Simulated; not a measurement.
# Pr2Te2, a composed functional: a self-consistent calculation at fixed positions

Program: an electronic-structure code (development build), plane waves with its own PAW datasets. The cell matches entry 1538170 of the Crystallography Open Database, at 1.049 times its volume per atom.

## Input

Lengths are in Å, energies in eV and positions fractional. Keys for the starting density, mixing and convergence are left out.

```yaml
crystal:
  lattice:
    - [3.20963365, 3.20963365, 6.4192673]
    - [-3.20963365, 3.20963365, 0.0]
    - [3.20963365, 3.20963365, 0.0]
  atoms:
    - { symbol: Pr, position: [0.0, 0.0, 0.0], spin: 2.0 }
    - { symbol: Pr, position: [0.5, 0.5, 0.0], spin: 2.0 }
    - { symbol: Te, position: [0.0, 0.5, 0.5], spin: 0.0 }
    - { symbol: Te, position: [0.5, 0.0, 0.5], spin: 0.0 }
kpoints:
  mp_grid: { grid: [3, 4, 5], shift: [0.0, 0.5, 0.0] }
magnetization:
  spin_polarized: true
scf:
  occupations: { method: fermi_dirac }
hamiltonian:
  pseudopotentials: { kind: paw }
  xc: { exchange: { rpbe: 0.48, pbe: 0.52 }, correlation: pbe }
basis:
  ecutwfc: 420
```

## Result

- Free energy: -27853.4831 eV per cell, -6963.3708 eV per atom (its zero depends on the PAW datasets)
- Energy extrapolated to zero smearing: -27853.3323 eV per cell
- Valence electrons: 58
- k-points at the start of the run: 30 (the crystal's symmetry wasn't imposed)
- Spin: collinear
- Total spin moment of the cell: about 5.2 μB

Electrons near each atom are the smooth valence density's integral over a sphere (radii in Å: Pr 1.40, Te 1.40). The spheres may overlap, only waves up to 11 Å⁻¹ are summed, and the values aren't ionic charges. The spin moments are the program's own, from other spheres that don't overlap.

| Atom | Electrons | Spin moment, μB |
|---|---|---|
| Pr 1 | 10.46 | 2.40 |
| Pr 2 | 10.46 | 2.40 |
| Te 3 | 14.26 | -0.03 |
| Te 4 | 14.26 | -0.03 |

Long-wave Fourier components of the smooth valence density, as its integral over the cell times exp(-iG·r), in electrons:

| h k l | d, Å | Re | Im |
|---|---|---|---|
| 0 0 1 | 3.706 | -7.67 | 0.00 |
| 2 0 1 | 3.706 | -7.66 | 0.00 |
| 1 1 0 | 3.706 | -7.66 | 0.00 |
| 1 -1 0 | 3.706 | -7.67 | 0.00 |
| 1 -1 1 | 3.210 | 32.3 | 0.00 |
| 1 1 1 | 3.210 | 32.3 | 0.00 |
| 2 0 0 | 3.210 | 32.3 | 0.00 |
| 2 0 2 | 2.270 | 21.0 | 0.00 |
| 3 -1 1 | 2.270 | 21.0 | 0.00 |
| 0 2 0 | 2.270 | 21.0 | 0.00 |
| 1 1 -1 | 2.270 | 21.0 | 0.00 |
| 1 -1 -1 | 2.270 | 21.0 | 0.00 |
| 3 1 1 | 2.270 | 21.0 | 0.00 |
| 1 1 2 | 1.935 | -6.68 | 0.00 |

This state isn't known to be the ground state. An open f shell has many self-consistent states, and a run often ends in a higher one.
